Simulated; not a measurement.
# ZrNbO3, revPBE0: a self-consistent calculation at fixed positions

Program: an electronic-structure code (development build), plane waves with its own PAW datasets. The cell is a known structure type with other elements put in, at an estimated volume. It was generated, and needn't be a real material.

## Input

Lengths are in Å, energies in eV and positions fractional. Keys for the starting density, mixing and convergence are left out.

```yaml
crystal:
  lattice:
    - [3.751227, 0.0, 0.0]
    - [0.0, 3.751227, 0.0]
    - [0.0, 0.0, 3.751227]
  atoms:
    - { symbol: Zr, position: [0.0, 0.0, 0.0], spin: 0.0 }
    - { symbol: Nb, position: [0.5, 0.5, 0.5], spin: 1.0 }
    - { symbol: O, position: [0.5, 0.5, 0.0], spin: 0.0 }
    - { symbol: O, position: [0.0, 0.5, 0.5], spin: 0.0 }
    - { symbol: O, position: [0.5, 0.0, 0.5], spin: 0.0 }
kpoints:
  mp_grid: { grid: [5, 5, 5], shift: [0, 0, 0] }
magnetization:
  spin_polarized: true
scf:
  occupations: { method: fermi_dirac, width: 0.0149 }
hamiltonian:
  pseudopotentials: { kind: paw }
  xc: revpbe0
basis:
  ecutwfc: 420
```

## Result

- Free energy: -10451.8280 eV per cell, -2090.3656 eV per atom (its zero depends on the PAW datasets)
- Energy extrapolated to zero smearing: -10451.8279 eV per cell
- Valence electrons: 43
- k-points at the start of the run: 10
- Spin: collinear
- Total spin moment of the cell: about 2.1 μB

Electrons near each atom are the smooth valence density's integral over a sphere (radii in Å: Zr 1.40, Nb 1.40, O 0.95). The spheres may overlap, only waves up to 11 Å⁻¹ are summed, and the values aren't ionic charges. The spin moments are the program's own, from other spheres that don't overlap.

| Atom | Electrons | Spin moment, μB |
|---|---|---|
| Zr 1 | 9.97 | 1.14 |
| Nb 2 | 13.45 | 0.14 |
| O 3 | 5.97 | 0.00 |
| O 4 | 5.97 | 0.00 |
| O 5 | 5.97 | 0.00 |

Long-wave Fourier components of the smooth valence density, as its integral over the cell times exp(-iG·r), in electrons:

| h k l | d, Å | Re | Im |
|---|---|---|---|
| 0 0 1 | 3.751 | -5.93 | 0.00 |
| 0 1 0 | 3.751 | -5.93 | 0.00 |
| 1 0 0 | 3.751 | -5.93 | 0.00 |
| 0 1 1 | 2.652 | 6.84 | 0.00 |
| 0 1 -1 | 2.652 | 6.84 | 0.00 |
| 1 0 1 | 2.652 | 6.85 | 0.00 |
| 1 0 -1 | 2.652 | 6.85 | 0.00 |
| 1 1 0 | 2.652 | 6.84 | 0.00 |
| 1 -1 0 | 2.652 | 6.84 | 0.00 |
| 1 1 1 | 2.166 | 9.53 | 0.00 |
| 1 1 -1 | 2.166 | 9.53 | 0.00 |
| 1 -1 1 | 2.166 | 9.53 | 0.00 |
| 1 -1 -1 | 2.166 | 9.53 | 0.00 |
| 0 0 2 | 1.876 | 14.7 | 0.00 |

This state isn't known to be the ground state.
